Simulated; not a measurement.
# VSi2, HSE06: a self-consistent calculation at fixed positions

Program: an electronic-structure code (development build), plane waves with its own PAW datasets. The cell is a known structure type with other elements put in, at an estimated volume. It was generated, and needn't be a real material.

## Input

Lengths are in Å, energies in eV and positions fractional. Keys for the starting density, mixing and convergence are left out.

```yaml
crystal:
  lattice:
    - [2.765544, 0.0, 0.0]
    - [0.0, 2.765544, 0.0]
    - [0.0, 0.0, 5.222662]
  atoms:
    - { symbol: V, position: [0.0, 0.0, 0.0], spin: 2.0 }
    - { symbol: Si, position: [0.5, 0.5, 0.25] }
    - { symbol: Si, position: [0.5, 0.5, 0.75] }
kpoints:
  mp_grid: { grid: [6, 6, 4], shift: [0, 0, 0] }
magnetization:
  spin_polarized: true
scf:
  occupations: { method: cold, width: 0.2952 }
hamiltonian:
  pseudopotentials: { kind: paw }
  xc: hse06
basis:
  ecutwfc: 420
```

## Result

- Free energy: -4183.3219 eV per cell, -1394.4406 eV per atom (its zero depends on the PAW datasets)
- Energy extrapolated to zero smearing: -4183.3250 eV per cell
- Valence electrons: 21
- k-points at the start of the run: 30
- Spin: collinear
- Total spin moment of the cell: about 0.9 μB

Electrons near each atom are the smooth valence density's integral over a sphere (radii in Å: V 1.40, Si 1.40). The spheres may overlap, only waves up to 11 Å⁻¹ are summed, and the values aren't ionic charges. The spin moments are the program's own, from other spheres that don't overlap.

| Atom | Electrons | Spin moment, μB |
|---|---|---|
| V 1 | 13.38 | 0.77 |
| Si 2 | 3.89 | -0.01 |
| Si 3 | 3.89 | -0.01 |

Long-wave Fourier components of the smooth valence density, as its integral over the cell times exp(-iG·r), in electrons:

| h k l | d, Å | Re | Im |
|---|---|---|---|
| 0 0 1 | 5.223 | 11.1 | 0.00 |
| 0 1 0 | 2.765 | 6.20 | 0.00 |
| 1 0 0 | 2.765 | 6.20 | 0.00 |
| 0 0 2 | 2.611 | 6.36 | 0.00 |
| 0 1 1 | 2.444 | 7.04 | 0.00 |
| 0 1 -1 | 2.444 | 7.04 | 0.00 |
| 1 0 1 | 2.444 | 7.04 | 0.00 |
| 1 0 -1 | 2.444 | 7.04 | 0.00 |
| 1 1 0 | 1.956 | 5.42 | 0.00 |
| 1 -1 0 | 1.956 | 5.42 | 0.00 |
| 0 1 2 | 1.899 | 5.16 | 0.00 |
| 0 1 -2 | 1.899 | 5.16 | 0.00 |
| 1 0 2 | 1.899 | 5.16 | 0.00 |
| 1 0 -2 | 1.899 | 5.16 | 0.00 |

This state isn't known to be the ground state.
